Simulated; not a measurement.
# Pb2Bi2Cl2O4, r2SCAN: a self-consistent calculation at fixed positions

Program: an electronic-structure code (development build), plane waves with its own PAW datasets. The cell matches entry 9012425 of the Crystallography Open Database, at 1.009 times its volume per atom.

## Input

Lengths are in Å, energies in eV and positions fractional. Keys for the starting density, mixing and convergence are left out.

```yaml
crystal:
  lattice:
    - [-5.644321, 0.0, 0.0]
    - [0.0, -5.592161, 0.0]
    - [2.822161, 0.0, 6.231623]
  atoms:
    - { symbol: Pb, position: [0.385, 0.75, 0.77] }
    - { symbol: Pb, position: [0.615, 0.25, 0.23] }
    - { symbol: Bi, position: [0.09, 0.75, 0.18] }
    - { symbol: Bi, position: [0.91, 0.25, 0.82] }
    - { symbol: Cl, position: [0.75, 0.75, 0.5] }
    - { symbol: Cl, position: [0.25, 0.25, 0.5] }
    - { symbol: O, position: [0.75, 0.0, 0.0] }
    - { symbol: O, position: [0.25, 0.5, 0.0] }
    - { symbol: O, position: [0.25, 0.0, 0.0] }
    - { symbol: O, position: [0.75, 0.5, 0.0] }
kpoints:
  mp_grid: { grid: [4, 3, 3], shift: [0.0, 0.0, 0.0] }
magnetization:
  spin_polarized: false
scf:
  occupations: { method: cold, width: 0.0783 }
  lower_state_search: "off"
hamiltonian:
  pseudopotentials: { kind: paw }
  xc: r2scan
basis:
  ecutwfc: 500
```

## Result

- Free energy: -53108.8515 eV per cell, -5310.8852 eV per atom (its zero depends on the PAW datasets)
- Energy extrapolated to zero smearing: -53108.8515 eV per cell
- Valence electrons: 96
- k-points at the start of the run: 14
- Spin: not polarised

Electrons near each atom are the smooth valence density's integral over a sphere (radii in Å: Pb 1.40, Bi 1.40, Cl 1.28, O 0.95). The spheres may overlap, only waves up to 11 Å⁻¹ are summed, and the values aren't ionic charges.

| Atom | Electrons |
|---|---|
| Pb 1 | 11.83 |
| Pb 2 | 11.83 |
| Bi 3 | 12.64 |
| Bi 4 | 12.64 |
| Cl 5 | 6.21 |
| Cl 6 | 6.21 |
| O 7 | 5.65 |
| O 8 | 5.65 |
| O 9 | 5.65 |
| O 10 | 5.65 |

Long-wave Fourier components of the smooth valence density, as its integral over the cell times exp(-iG·r), in electrons:

| h k l | d, Å | Re | Im |
|---|---|---|---|
| 0 0 1 | 6.232 | 24.1 | 0.00 |
| 1 0 0 | 5.142 | 3.12 | 0.00 |
| 1 0 -1 | 5.142 | 3.12 | 0.00 |
| 0 1 1 | 4.162 | -0.72 | 0.00 |
| 0 1 -1 | 4.162 | 0.72 | 0.00 |
| 1 1 0 | 3.785 | 13.2 | 0.00 |
| 1 1 -1 | 3.785 | -13.2 | 0.00 |
| 1 -1 0 | 3.785 | -13.2 | 0.00 |
| 1 -1 -1 | 3.785 | 13.2 | 0.00 |
| 1 0 1 | 3.346 | 7.10 | 0.00 |
| 1 0 -2 | 3.346 | 7.10 | 0.00 |
| 0 0 2 | 3.116 | 0.55 | 0.00 |
| 1 1 1 | 2.871 | 33.2 | 0.00 |
| 1 1 -2 | 2.871 | -33.2 | 0.00 |

This state isn't known to be the ground state.
